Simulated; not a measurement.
# LaFeGe3, r2SCAN with spin-orbit coupling: a self-consistent calculation at fixed positions

Program: an electronic-structure code (development build), plane waves with its own PAW datasets. The cell matches entry 2204979 of the Crystallography Open Database, at 1.037 times its volume per atom.

## Input

Lengths are in Å, energies in eV and positions fractional. Keys for the starting density, mixing and convergence are left out.

```yaml
crystal:
  lattice:
    - [0.0, 4.418967, 0.0]
    - [4.418967, 0.0, 0.0]
    - [2.209483, 2.209483, -5.046792]
  atoms:
    - { symbol: La, position: [0.0, 0.0, 0.0] }
    - { symbol: Fe, position: [0.6636, 0.6636, 0.6728] }
    - { symbol: Ge, position: [0.43307, 0.43307, 0.13386] }
    - { symbol: Ge, position: [0.75686, 0.25686, 0.48628] }
    - { symbol: Ge, position: [0.25686, 0.75686, 0.48628] }
kpoints:
  mp_grid: { grid: [5, 5, 4], shift: [0.0, 0.0, 0.5] }
magnetization:
  noncollinear: true
  spin_orbit: true
scf:
  occupations: { method: gaussian, width: 0.0208 }
hamiltonian:
  pseudopotentials: { kind: paw_fr }
  xc: r2scan
basis:
  ecutwfc: 500
```

## Result

- Free energy: -23637.8716 eV per cell, -4727.5743 eV per atom (its zero depends on the PAW datasets)
- Energy extrapolated to zero smearing: -23637.8711 eV per cell
- Valence electrons: 69
- k-points at the start of the run: 30
- Spin: spinor wavefunctions, with every site's spin moment under 0.01 μB

Electrons near each atom are the smooth valence density's integral over a sphere (radii in Å: La 1.40, Fe 1.40, Ge 1.40). The spheres may overlap, only waves up to 11 Å⁻¹ are summed, and the values aren't ionic charges.

| Atom | Electrons |
|---|---|
| La 1 | 8.20 |
| Fe 2 | 15.98 |
| Ge 3 | 13.00 |
| Ge 4 | 13.04 |
| Ge 5 | 13.04 |

Long-wave Fourier components of the smooth valence density, as its integral over the cell times exp(-iG·r), in electrons:

| h k l | d, Å | Re | Im |
|---|---|---|---|
| 0 0 1 | 5.047 | -15.2 | 1.46 |
| 0 1 0 | 4.048 | -11.1 | 6.83 |
| 1 0 0 | 4.048 | -11.1 | 6.83 |
| 0 1 1 | 4.048 | -11.1 | -6.83 |
| 1 0 1 | 4.048 | -11.1 | -6.83 |
| 1 1 1 | 3.125 | 6.07 | 0.00 |
| 1 -1 0 | 3.125 | 6.06 | 0.00 |
| 0 1 2 | 2.677 | 11.1 | 8.01 |
| 0 1 -1 | 2.677 | 11.1 | -8.00 |
| 1 0 2 | 2.677 | 11.1 | 8.01 |
| 1 0 -1 | 2.677 | 11.1 | -8.00 |
| 1 1 0 | 2.657 | 22.0 | -4.24 |
| 1 1 2 | 2.657 | 22.0 | 4.24 |
| 1 -1 1 | 2.657 | 22.0 | 4.23 |

A later search on this cell and these settings reached a state 35 meV per atom lower, so the state above isn't the ground state.
